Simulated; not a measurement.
# Cl12Ni4, PBE: a self-consistent calculation at fixed positions

Program: an electronic-structure code (development build), plane waves with its own PAW datasets. The cell is a known structure type with other elements put in, then strained and with its atoms displaced. It was generated, and needn't be a real material.

## Input

Lengths are in Å, energies in eV and positions fractional. Keys for the starting density, mixing and convergence are left out.

```yaml
crystal:
  lattice:
    - [-3.396608, 4.80424, 0.058245]
    - [3.410529, 0.133477, 10.436426]
    - [3.439284, 4.834474, 0.053293]
  atoms:
    - { symbol: Cl, position: [0.282819, 0.072571, 0.44759] }
    - { symbol: Cl, position: [0.803814, 0.076146, 0.977199] }
    - { symbol: Cl, position: [0.9848, 0.4261, 0.800478] }
    - { symbol: Cl, position: [0.451798, 0.427123, 0.281888] }
    - { symbol: Cl, position: [0.716605, 0.919593, 0.557626] }
    - { symbol: Cl, position: [0.199652, 0.922674, 0.014857] }
    - { symbol: Cl, position: [0.019554, 0.571655, 0.206705] }
    - { symbol: Cl, position: [0.542629, 0.576223, 0.724599] }
    - { symbol: Ni, position: [0.039484, 0.082382, 0.204241] }
    - { symbol: Ni, position: [0.21457, 0.416803, 0.03909] }
    - { symbol: Ni, position: [0.953268, 0.918947, 0.793712] }
    - { symbol: Ni, position: [0.788685, 0.583561, 0.962956] }
    - { symbol: Cl, position: [0.340393, 0.249079, 0.910011] }
    - { symbol: Cl, position: [0.909224, 0.248785, 0.342427] }
    - { symbol: Cl, position: [0.647638, 0.74939, 0.098893] }
    - { symbol: Cl, position: [0.089442, 0.749674, 0.648276] }
kpoints:
  mp_grid: { grid: [4, 2, 4], shift: [0.0, 0.0, 0.0] }
magnetization:
  spin_polarized: false
scf:
  occupations: { method: fermi_dirac }
  lower_state_search: "off"
hamiltonian:
  pseudopotentials: { kind: paw }
  xc: pbe
basis:
  ecutwfc: 420
```

## Result

- Free energy: -36319.8132 eV per cell, -2269.9883 eV per atom (its zero depends on the PAW datasets)
- Energy extrapolated to zero smearing: -36319.4718 eV per cell
- Valence electrons: 156
- k-points at the start of the run: 20
- Spin: not polarised

Electrons near each atom are the smooth valence density's integral over a sphere (radii in Å: Cl 1.28, Ni 1.38). The spheres may overlap, only waves up to 11 Å⁻¹ are summed, and the values aren't ionic charges.

| Atom | Electrons |
|---|---|
| Cl 1 | 6.13 |
| Cl 2 | 6.17 |
| Cl 3 | 6.15 |
| Cl 4 | 6.14 |
| Cl 5 | 6.14 |
| Cl 6 | 6.15 |
| Cl 7 | 6.15 |
| Cl 8 | 6.14 |
| Ni 9 | 17.64 |
| Ni 10 | 17.68 |
| Ni 11 | 17.64 |
| Ni 12 | 17.60 |
| Cl 13 | 6.18 |
| Cl 14 | 6.17 |
| Cl 15 | 6.16 |
| Cl 16 | 6.15 |

Long-wave Fourier components of the smooth valence density, as its integral over the cell times exp(-iG·r), in electrons:

| h k l | d, Å | Re | Im |
|---|---|---|---|
| 0 1 0 | 10.437 | 0.00 | 0.29 |
| 0 1 1 | 5.424 | -43.5 | 0.05 |
| 0 0 1 | 5.392 | 45.1 | -0.17 |
| 1 0 0 | 5.385 | 43.3 | 0.04 |
| 1 -1 0 | 5.346 | 45.5 | 1.54 |
| 0 2 0 | 5.218 | 36.3 | -0.08 |
| 1 0 1 | 4.818 | 1.13 | -0.01 |
| 1 1 1 | 4.413 | -32.2 | -0.64 |
| 0 2 1 | 4.388 | -2.70 | -0.05 |
| 1 1 0 | 4.371 | -2.40 | 0.23 |
| 1 -1 1 | 4.337 | 32.7 | 1.03 |
| 0 1 -1 | 4.337 | 2.95 | -1.32 |
| 1 -2 0 | 4.309 | -2.83 | 0.36 |
| 1 2 1 | 3.581 | 1.87 | -0.29 |

This state isn't known to be the ground state.
